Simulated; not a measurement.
# Co6S4Sn4, PBE: a self-consistent calculation at fixed positions

Program: an electronic-structure code (development build), plane waves with its own PAW datasets. The cell is a slab in vacuum. It was generated, and needn't be a real material.

## Input

Lengths are in Å, energies in eV and positions fractional. Keys for the starting density, mixing and convergence are left out.

```yaml
crystal:
  lattice:
    - [5.308749, 0.0, 0.0]
    - [-0.019258, -7.587377, 0.0]
    - [0.0, 0.0, 14.224916]
  atoms:
    - { symbol: Co, position: [0.600639, 0.89454, 0.159045] }
    - { symbol: Co, position: [0.114743, 0.376767, 0.351991] }
    - { symbol: Co, position: [0.34576, 0.652378, 0.059675] }
    - { symbol: Co, position: [0.854317, 0.141159, 0.25676] }
    - { symbol: Co, position: [0.10852, 0.890067, 0.158439] }
    - { symbol: Co, position: [0.614041, 0.374112, 0.35372] }
    - { symbol: S, position: [0.343879, 0.370003, 0.087999] }
    - { symbol: S, position: [0.865489, 0.851744, 0.283985] }
    - { symbol: S, position: [0.345973, 0.938066, 0.037881] }
    - { symbol: S, position: [0.850036, 0.420023, 0.231137] }
    - { symbol: Sn, position: [0.850378, 0.655874, 0.064805] }
    - { symbol: Sn, position: [0.358165, 0.136539, 0.254743] }
    - { symbol: Sn, position: [0.850354, 0.157817, 0.05957] }
    - { symbol: Sn, position: [0.36045, 0.636582, 0.255814] }
kpoints:
  mp_grid: { grid: [4, 3, 1], shift: [0.5, 0.0, 0.0] }
magnetization:
  spin_polarized: false
scf:
  occupations: { method: fermi_dirac }
  lower_state_search: "off"
hamiltonian:
  pseudopotentials: { kind: paw }
  xc: pbe
basis:
  ecutwfc: 420
```

## Result

- Free energy: -58460.3890 eV per cell, -4175.7421 eV per atom (its zero depends on the PAW datasets)
- Energy extrapolated to zero smearing: -58460.1395 eV per cell
- Valence electrons: 182
- k-points at the start of the run: 6
- Spin: not polarised

Electrons near each atom are the smooth valence density's integral over a sphere (radii in Å: Co 1.39, S 1.32, Sn 1.40). The spheres may overlap, only waves up to 11 Å⁻¹ are summed, and the values aren't ionic charges.

| Atom | Electrons |
|---|---|
| Co 1 | 17.04 |
| Co 2 | 16.49 |
| Co 3 | 16.92 |
| Co 4 | 17.03 |
| Co 5 | 17.15 |
| Co 6 | 16.55 |
| S 7 | 5.25 |
| S 8 | 5.40 |
| S 9 | 5.51 |
| S 10 | 5.52 |
| Sn 11 | 12.23 |
| Sn 12 | 12.30 |
| Sn 13 | 12.03 |
| Sn 14 | 12.12 |

Long-wave Fourier components of the smooth valence density, as its integral over the cell times exp(-iG·r), in electrons:

| h k l | d, Å | Re | Im |
|---|---|---|---|
| 0 0 1 | 14.225 | 47.1 | -131 |
| 0 1 0 | 7.587 | 2.90 | -2.12 |
| 0 0 2 | 7.112 | -36.2 | -29.9 |
| 0 1 1 | 6.695 | 10.0 | 26.9 |
| 0 1 -1 | 6.695 | 26.8 | 41.2 |
| 1 0 0 | 5.309 | -0.32 | -0.90 |
| 0 1 2 | 5.189 | 27.7 | -15.0 |
| 0 1 -2 | 5.189 | -59.4 | 49.7 |
| 1 0 1 | 4.974 | -0.34 | -2.64 |
| 1 0 -1 | 4.974 | -1.32 | -2.26 |
| 0 0 3 | 4.742 | 21.2 | -11.8 |
| 1 -1 0 | 4.355 | -8.58 | 24.0 |
| 1 1 0 | 4.345 | 26.0 | 0.38 |
| 1 0 2 | 4.254 | -2.60 | -1.53 |

This state isn't known to be the ground state.
